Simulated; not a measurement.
# P2Ni2Eu, HSE06: a self-consistent calculation at fixed positions

Program: an electronic-structure code (development build), plane waves with its own PAW datasets. The cell is strained, with displaced atoms. It was generated, and needn't be a real material.

## Input

Lengths are in Å, energies in eV and positions fractional. Keys for the starting density, mixing and convergence are left out.

```yaml
crystal:
  lattice:
    - [-0.032154, 3.937289, 0.050617]
    - [3.88946, -0.032154, -0.015239]
    - [1.946975, 1.891713, -4.765576]
  atoms:
    - { symbol: P, position: [0.358618, 0.392652, 0.26668] }
    - { symbol: P, position: [0.689225, 0.593542, 0.757193] }
    - { symbol: Ni, position: [0.742797, 0.201446, 0.488093], spin: 2.0 }
    - { symbol: Ni, position: [0.227737, 0.801711, 0.500801], spin: 2.0 }
    - { symbol: Eu, position: [0.062381, 0.025001, 0.944648], spin: 7.0 }
kpoints:
  mp_grid: { grid: [3, 3, 2], shift: [0, 0, 0] }
magnetization:
  spin_polarized: true
scf:
  occupations: { method: fermi_dirac }
hamiltonian:
  pseudopotentials: { kind: paw }
  xc: hse06
basis:
  ecutwfc: 420
```

## Result

The hybrid ran on the mesh above. Its free energy and density were then corrected to a 5×5×4 mesh, by adding the change that a PBE run showed between the two meshes.

- Free energy: -21959.8249 eV per cell, -4391.9650 eV per atom (its zero depends on the PAW datasets)
- Valence electrons: 63
- k-points at the start of the run: 10
- Spin: collinear
- Total spin moment of the cell: about 6.7 μB

Electrons near each atom are the smooth valence density's integral over a sphere (radii in Å: P 1.39, Ni 1.38, Eu 1.40). The spheres may overlap, only waves up to 11 Å⁻¹ are summed, and the values aren't ionic charges. The spin moments are the program's own, from other spheres that don't overlap.

| Atom | Electrons | Spin moment, μB |
|---|---|---|
| P 1 | 4.97 | -0.01 |
| P 2 | 5.06 | -0.02 |
| Ni 3 | 18.22 | -0.03 |
| Ni 4 | 18.40 | -0.03 |
| Eu 5 | 15.01 | 6.67 |

Long-wave Fourier components of the smooth valence density, as the integral over the cell of the density times exp(-iG·r), in electrons:

| h k l | d, Å | Re | Im |
|---|---|---|---|
| 0 0 1 | 4.782 | -19.8 | 3.43 |
| 1 0 0 | 3.673 | 9.46 | -3.85 |
| 0 1 1 | 3.612 | -2.01 | 1.96 |
| 1 0 1 | 3.608 | 7.00 | 0.40 |
| 0 1 0 | 3.593 | 16.4 | -2.02 |
| 1 -1 0 | 2.789 | -13.1 | -5.22 |
| 1 1 1 | 2.744 | -13.3 | -5.26 |
| 1 0 -1 | 2.509 | 5.76 | -5.77 |
| 0 1 2 | 2.474 | 18.1 | 4.46 |
| 0 1 -1 | 2.457 | 1.47 | -3.39 |
| 1 0 2 | 2.447 | 7.77 | 1.89 |
| 1 -1 -1 | 2.434 | 28.1 | -2.66 |
| 1 1 0 | 2.393 | 29.5 | -2.04 |
| 0 0 2 | 2.391 | 27.9 | 6.89 |

This state isn't known to be the ground state. The atoms' spin moments are those before the correction to the finer mesh.
